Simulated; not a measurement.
# NaBa2ReO6, a composed functional: a self-consistent calculation at fixed positions

Program: an electronic-structure code (development build), plane waves with its own PAW datasets. The cell is strained, with displaced atoms. It was generated, and needn't be a real material.

## Input

Lengths are in Å, energies in eV and positions fractional. Keys for the starting density, mixing and convergence are left out.

```yaml
crystal:
  lattice:
    - [-0.057423, 4.220294, 4.221591]
    - [4.105185, 0.019074, 4.145095]
    - [4.113131, 4.151744, 0.011128]
  atoms:
    - { symbol: Na, position: [0.498918, 0.495352, 0.493939] }
    - { symbol: Ba, position: [0.251865, 0.250294, 0.253829] }
    - { symbol: Ba, position: [0.748572, 0.750633, 0.743926] }
    - { symbol: Re, position: [0.978617, 0.008726, 0.025297] }
    - { symbol: O, position: [0.777161, 0.245557, 0.233152] }
    - { symbol: O, position: [0.234892, 0.774658, 0.217062] }
    - { symbol: O, position: [0.232155, 0.780191, 0.765328] }
    - { symbol: O, position: [0.775574, 0.23339, 0.775859] }
    - { symbol: O, position: [0.214223, 0.231297, 0.772266] }
    - { symbol: O, position: [0.777279, 0.771237, 0.224619] }
kpoints:
  mp_grid: { grid: [2, 2, 2], shift: [0, 0, 0] }
magnetization:
  spin_polarized: false
scf:
  occupations: { method: fermi_dirac, width: 0.0186 }
hamiltonian:
  pseudopotentials: { kind: paw }
  xc: { preset: r2scan0, exx: 0.27 }
total_charge: 1
basis:
  ecutwfc: 500
```

## Result

The hybrid ran on the mesh above. Its free energy and density were then corrected to a 4×4×4 mesh, by adding the change that an r2SCAN run showed between the two meshes.

- Free energy: -27718.5913 eV per cell, -2771.8591 eV per atom (its zero depends on the PAW datasets)
- Valence electrons: 79
- k-points at the start of the run: 8
- Spin: not polarised

Electrons near each atom are the smooth valence density's integral over a sphere (radii in Å: Na 1.40, Ba 1.40, Re 1.40, O 0.95). The spheres may overlap, only waves up to 11 Å⁻¹ are summed, and the values aren't ionic charges.

| Atom | Electrons |
|---|---|
| Na 1 | 8.62 |
| Ba 2 | 7.28 |
| Ba 3 | 7.28 |
| Re 4 | 14.74 |
| O 5 | 5.75 |
| O 6 | 5.72 |
| O 7 | 5.56 |
| O 8 | 5.72 |
| O 9 | 5.64 |
| O 10 | 5.74 |

Long-wave Fourier components of the smooth valence density, as its integral over the cell times exp(-iG·r), in electrons:

| h k l | d, Å | Re | Im |
|---|---|---|---|
| 1 0 0 | 4.886 | 8.26 | 1.47 |
| 1 1 1 | 4.797 | 8.43 | -1.53 |
| 0 0 1 | 4.780 | 7.51 | -2.03 |
| 0 1 0 | 4.768 | 7.24 | -0.98 |
| 1 1 0 | 4.177 | 17.9 | -0.83 |
| 1 0 1 | 4.176 | 17.7 | 0.25 |
| 0 1 1 | 4.137 | 17.5 | -0.95 |
| 2 1 1 | 2.984 | 13.1 | -0.09 |
| 1 0 -1 | 2.962 | 12.7 | 1.71 |
| 1 -1 0 | 2.956 | 12.5 | 1.27 |
| 0 1 -1 | 2.923 | 12.5 | 0.47 |
| 1 1 2 | 2.922 | 12.4 | 0.32 |
| 1 2 1 | 2.917 | 12.4 | 0.56 |
| 2 1 0 | 2.545 | -1.39 | 0.66 |

This state isn't known to be the ground state.
